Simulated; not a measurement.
# Tm2Si2Al, RPBE: a self-consistent calculation at fixed positions

Program: an electronic-structure code (development build), plane waves with its own PAW datasets. The cell is strained, with displaced atoms. It was generated, and needn't be a real material.

## Input

Lengths are in Å, energies in eV and positions fractional. Keys for the starting density, mixing and convergence are left out.

```yaml
crystal:
  lattice:
    - [0.000674, -0.00021, 4.032175]
    - [4.274215, -2.899292, 2.016954]
    - [4.274684, 2.900977, -2.015523]
  atoms:
    - { symbol: Tm, position: [0.496055, 0.709788, 0.724467] }
    - { symbol: Tm, position: [0.523758, 0.36011, 0.301923] }
    - { symbol: Si, position: [0.910108, 0.624381, 0.306719] }
    - { symbol: Si, position: [0.197844, 0.299754, 0.704238] }
    - { symbol: Al, position: [0.963708, 0.976924, 0.001325] }
kpoints:
  mp_grid: { grid: [5, 4, 4], shift: [0.0, 0.5, 0.5] }
magnetization:
  spin_polarized: false
scf:
  occupations: { method: fermi_dirac }
  lower_state_search: "off"
hamiltonian:
  pseudopotentials: { kind: paw }
  xc: rpbe
basis:
  ecutwfc: 420
```

## Result

- Free energy: -27665.0247 eV per cell, -5533.0049 eV per atom (its zero depends on the PAW datasets)
- Energy extrapolated to zero smearing: -27664.6830 eV per cell
- Valence electrons: 57
- k-points at the start of the run: 40
- Spin: not polarised

Electrons near each atom are the smooth valence density's integral over a sphere (radii in Å: Tm 1.40, Si 1.40, Al 1.40). The spheres may overlap, only waves up to 11 Å⁻¹ are summed, and the values aren't ionic charges.

| Atom | Electrons |
|---|---|
| Tm 1 | 20.94 |
| Tm 2 | 21.23 |
| Si 3 | 3.94 |
| Si 4 | 3.67 |
| Al 5 | 2.08 |

Long-wave Fourier components of the smooth valence density, as its integral over the cell times exp(-iG·r), in electrons:

| h k l | d, Å | Re | Im |
|---|---|---|---|
| 0 0 1 | 4.801 | -9.26 | 0.79 |
| 0 1 0 | 4.799 | -18.3 | 3.46 |
| 0 1 1 | 4.274 | -21.2 | 9.57 |
| 1 1 0 | 3.647 | 15.3 | -4.43 |
| 1 0 -1 | 3.646 | 3.26 | 1.36 |
| 1 1 -1 | 3.311 | -29.7 | 6.54 |
| 1 0 0 | 3.311 | -30.6 | 1.62 |
| 0 1 -1 | 2.900 | 29.0 | -4.42 |
| 1 1 1 | 2.618 | 19.5 | -7.09 |
| 1 2 0 | 2.618 | 13.7 | -6.91 |
| 1 0 -2 | 2.618 | 26.6 | 2.79 |
| 1 -1 -1 | 2.617 | 23.8 | 4.94 |
| 0 1 2 | 2.558 | 21.6 | -8.80 |
| 0 2 1 | 2.557 | 22.2 | -13.5 |

This state isn't known to be the ground state.
